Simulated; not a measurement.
# Rh3AuB, PBE: a self-consistent calculation at fixed positions

Program: an electronic-structure code (development build), plane waves with its own PAW datasets. The cell is a known structure type with other elements put in, at an estimated volume. It was generated, and needn't be a real material.

## Input

Lengths are in Å, energies in eV and positions fractional. Keys for the starting density, mixing and convergence are left out.

```yaml
crystal:
  lattice:
    - [3.909018, 0.0, 0.0]
    - [0.0, 3.909018, 0.0]
    - [0.0, 0.0, 3.909018]
  atoms:
    - { symbol: Rh, position: [0.0, 0.5, 0.5] }
    - { symbol: Rh, position: [0.5, 0.0, 0.5] }
    - { symbol: Rh, position: [0.5, 0.5, 0.0] }
    - { symbol: Au, position: [0.0, 0.0, 0.0] }
    - { symbol: B, position: [0.5, 0.5, 0.5] }
kpoints:
  mp_grid: { grid: [5, 5, 5], shift: [0.5, 0.5, 0.5] }
magnetization:
  spin_polarized: false
scf:
  occupations: { method: fermi_dirac, width: 0.0177 }
  lower_state_search: "off"
hamiltonian:
  pseudopotentials: { kind: paw }
  xc: pbe
basis:
  ecutwfc: 420
```

## Result

- Free energy: -32512.3995 eV per cell, -6502.4799 eV per atom (its zero depends on the PAW datasets)
- Energy extrapolated to zero smearing: -32512.3930 eV per cell
- Valence electrons: 73
- k-points at the start of the run: 10
- Spin: not polarised

Electrons near each atom are the smooth valence density's integral over a sphere (radii in Å: Rh 1.40, Au 1.40, B 1.15). The spheres may overlap, only waves up to 11 Å⁻¹ are summed, and the values aren't ionic charges.

| Atom | Electrons |
|---|---|
| Rh 1 | 16.83 |
| Rh 2 | 16.83 |
| Rh 3 | 16.83 |
| Au 4 | 18.10 |
| B 5 | 4.32 |

Long-wave Fourier components of the smooth valence density, as its integral over the cell times exp(-iG·r), in electrons:

| h k l | d, Å | Re | Im |
|---|---|---|---|
| 0 0 1 | 3.909 | -0.56 | 0.00 |
| 0 1 0 | 3.909 | -0.56 | 0.00 |
| 1 0 0 | 3.909 | -0.56 | 0.00 |
| 0 1 1 | 2.764 | 2.12 | 0.00 |
| 0 1 -1 | 2.764 | 2.12 | 0.00 |
| 1 0 1 | 2.764 | 2.12 | 0.00 |
| 1 0 -1 | 2.764 | 2.12 | 0.00 |
| 1 1 0 | 2.764 | 2.12 | 0.00 |
| 1 -1 0 | 2.764 | 2.12 | 0.00 |
| 1 1 1 | 2.257 | 31.4 | 0.00 |
| 1 1 -1 | 2.257 | 31.4 | 0.00 |
| 1 -1 1 | 2.257 | 31.4 | 0.00 |
| 1 -1 -1 | 2.257 | 31.4 | 0.00 |
| 0 0 2 | 1.954 | 26.5 | 0.00 |

This state isn't known to be the ground state.
